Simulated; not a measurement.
# K2S8Ce2Si2, PBE: a self-consistent calculation at fixed positions

Program: an electronic-structure code (development build), plane waves with its own PAW datasets. The cell is a slab in vacuum. It was generated, and needn't be a real material.

## Input

Lengths are in Å, energies in eV and positions fractional. Keys for the starting density, mixing and convergence are left out.

```yaml
crystal:
  lattice:
    - [6.318135, 0.0, 0.0]
    - [-2.555742, -8.092876, 0.0]
    - [0.0, 0.0, 14.381912]
  atoms:
    - { symbol: K, position: [0.727613, 0.934629, 0.387801] }
    - { symbol: K, position: [0.299539, 0.077584, 0.166425] }
    - { symbol: S, position: [0.013861, 0.275057, 0.285208] }
    - { symbol: S, position: [0.995629, 0.724079, 0.053853] }
    - { symbol: S, position: [0.997982, 0.722149, 0.287012] }
    - { symbol: S, position: [0.010365, 0.277891, 0.055062] }
    - { symbol: Ce, position: [0.77209, 0.448486, 0.395484] }
    - { symbol: Ce, position: [0.243093, 0.548758, 0.165337] }
    - { symbol: Si, position: [0.209943, 0.304974, 0.392664] }
    - { symbol: Si, position: [0.782331, 0.679657, 0.163646] }
    - { symbol: S, position: [0.397598, 0.157388, 0.397862] }
    - { symbol: S, position: [0.591216, 0.826889, 0.164523] }
    - { symbol: S, position: [0.382602, 0.545342, 0.390633] }
    - { symbol: S, position: [0.618421, 0.438106, 0.161511] }
kpoints:
  mp_grid: { grid: [3, 3, 1], shift: [0.5, 0.5, 0.0] }
magnetization:
  spin_polarized: false
scf:
  occupations: { method: fermi_dirac }
  lower_state_search: "off"
hamiltonian:
  pseudopotentials: { kind: paw }
  xc: pbe
basis:
  ecutwfc: 420
```

## Result

- Free energy: -24727.7430 eV per cell, -1766.2674 eV per atom (its zero depends on the PAW datasets)
- Energy extrapolated to zero smearing: -24727.4875 eV per cell
- Valence electrons: 98
- k-points at the start of the run: 5
- Spin: not polarised

Electrons near each atom are the smooth valence density's integral over a sphere (radii in Å: K 1.40, S 1.32, Ce 1.40, Si 1.40). The spheres may overlap, only waves up to 11 Å⁻¹ are summed, and the values aren't ionic charges.

| Atom | Electrons |
|---|---|
| K 1 | 7.81 |
| K 2 | 7.82 |
| S 3 | 5.60 |
| S 4 | 5.43 |
| S 5 | 5.44 |
| S 6 | 5.05 |
| Ce 7 | 9.29 |
| Ce 8 | 9.28 |
| Si 9 | 4.58 |
| Si 10 | 4.65 |
| S 11 | 5.54 |
| S 12 | 5.57 |
| S 13 | 5.53 |
| S 14 | 5.51 |

Long-wave Fourier components of the smooth valence density, as its integral over the cell times exp(-iG·r), in electrons:

| h k l | d, Å | Re | Im |
|---|---|---|---|
| 0 0 1 | 14.382 | -0.85 | -67.7 |
| 0 1 0 | 8.093 | -15.7 | -1.32 |
| 0 0 2 | 7.191 | -9.33 | 1.14 |
| 0 1 1 | 7.053 | 0.34 | 17.8 |
| 0 1 -1 | 7.053 | -0.94 | -3.47 |
| 1 0 0 | 6.025 | 4.11 | -0.84 |
| 1 -1 0 | 5.729 | 3.87 | 0.11 |
| 1 0 1 | 5.557 | 5.62 | -9.51 |
| 1 0 -1 | 5.557 | 9.77 | -7.62 |
| 0 1 2 | 5.375 | 9.10 | -3.00 |
| 0 1 -2 | 5.375 | -6.90 | -4.31 |
| 1 -1 1 | 5.322 | -1.24 | -2.93 |
| 1 -1 -1 | 5.322 | -2.05 | 3.07 |
| 0 0 3 | 4.794 | -4.17 | -25.0 |

This state isn't known to be the ground state.
